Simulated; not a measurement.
# PbCr2S4, r2SCANh: a self-consistent calculation at fixed positions

Program: an electronic-structure code (development build), plane waves with its own PAW datasets. The cell is a known structure type with other elements put in, then strained and with its atoms displaced. It was generated, and needn't be a real material.

## Input

Lengths are in Å, energies in eV and positions fractional. Keys for the starting density, mixing and convergence are left out.

```yaml
crystal:
  lattice:
    - [0.108548, 3.547404, -0.008747]
    - [6.452176, 0.18853, 0.101598]
    - [-3.156197, 1.696919, -5.90529]
  atoms:
    - { symbol: Pb, position: [0.401081, 0.51996, 0.000531] }
    - { symbol: Cr, position: [0.339637, 0.699103, 0.455968] }
    - { symbol: Cr, position: [0.729071, 0.21548, 0.469452] }
    - { symbol: S, position: [0.874195, 0.48566, 0.291003] }
    - { symbol: S, position: [0.186353, 0.573002, 0.748538] }
    - { symbol: S, position: [0.328119, 0.03784, 0.277546] }
    - { symbol: S, position: [0.634633, 0.088407, 0.761131] }
kpoints:
  mp_grid: { grid: [4, 2, 2], shift: [0, 0, 0] }
magnetization:
  spin_polarized: false
scf:
  occupations: { method: fermi_dirac, width: 0.0819 }
hamiltonian:
  pseudopotentials: { kind: paw }
  xc: r2scanh
basis:
  ecutwfc: 500
```

## Result

The hybrid ran on the mesh above. Its free energy and density were then corrected to a 5×3×3 mesh, by adding the change that an r2SCAN run showed between the two meshes.

- Free energy: -22303.4044 eV per cell, -3186.2006 eV per atom (its zero depends on the PAW datasets)
- Valence electrons: 66
- k-points at the start of the run: 12
- Spin: not polarised

Electrons near each atom are the smooth valence density's integral over a sphere (radii in Å: Pb 1.40, Cr 1.40, S 1.32). The spheres may overlap, only waves up to 11 Å⁻¹ are summed, and the values aren't ionic charges.

| Atom | Electrons |
|---|---|
| Pb 1 | 12.38 |
| Cr 2 | 13.57 |
| Cr 3 | 13.60 |
| S 4 | 5.78 |
| S 5 | 5.59 |
| S 6 | 5.51 |
| S 7 | 5.32 |

Long-wave Fourier components of the smooth valence density, as its integral over the cell times exp(-iG·r), in electrons:

| h k l | d, Å | Re | Im |
|---|---|---|---|
| 0 0 1 | 5.850 | -14.2 | -5.49 |
| 0 1 -1 | 5.676 | -9.16 | 1.64 |
| 0 1 0 | 5.613 | -12.7 | -0.92 |
| 1 0 1 | 3.397 | -1.20 | -6.15 |
| 1 0 0 | 3.385 | -13.6 | -4.47 |
| 0 1 -2 | 3.356 | -8.04 | 2.05 |
| 0 1 1 | 3.317 | -6.57 | 2.03 |
| 0 2 -1 | 3.222 | 21.1 | 6.24 |
| 1 1 0 | 3.186 | 21.4 | 6.07 |
| 1 -1 1 | 3.029 | 16.4 | -0.29 |
| 0 0 2 | 2.925 | 13.9 | 10.8 |
| 0 2 -2 | 2.838 | -18.2 | -0.27 |
| 0 2 0 | 2.806 | -1.63 | -15.8 |
| 1 1 -1 | 2.799 | -1.77 | 4.57 |

This state isn't known to be the ground state.
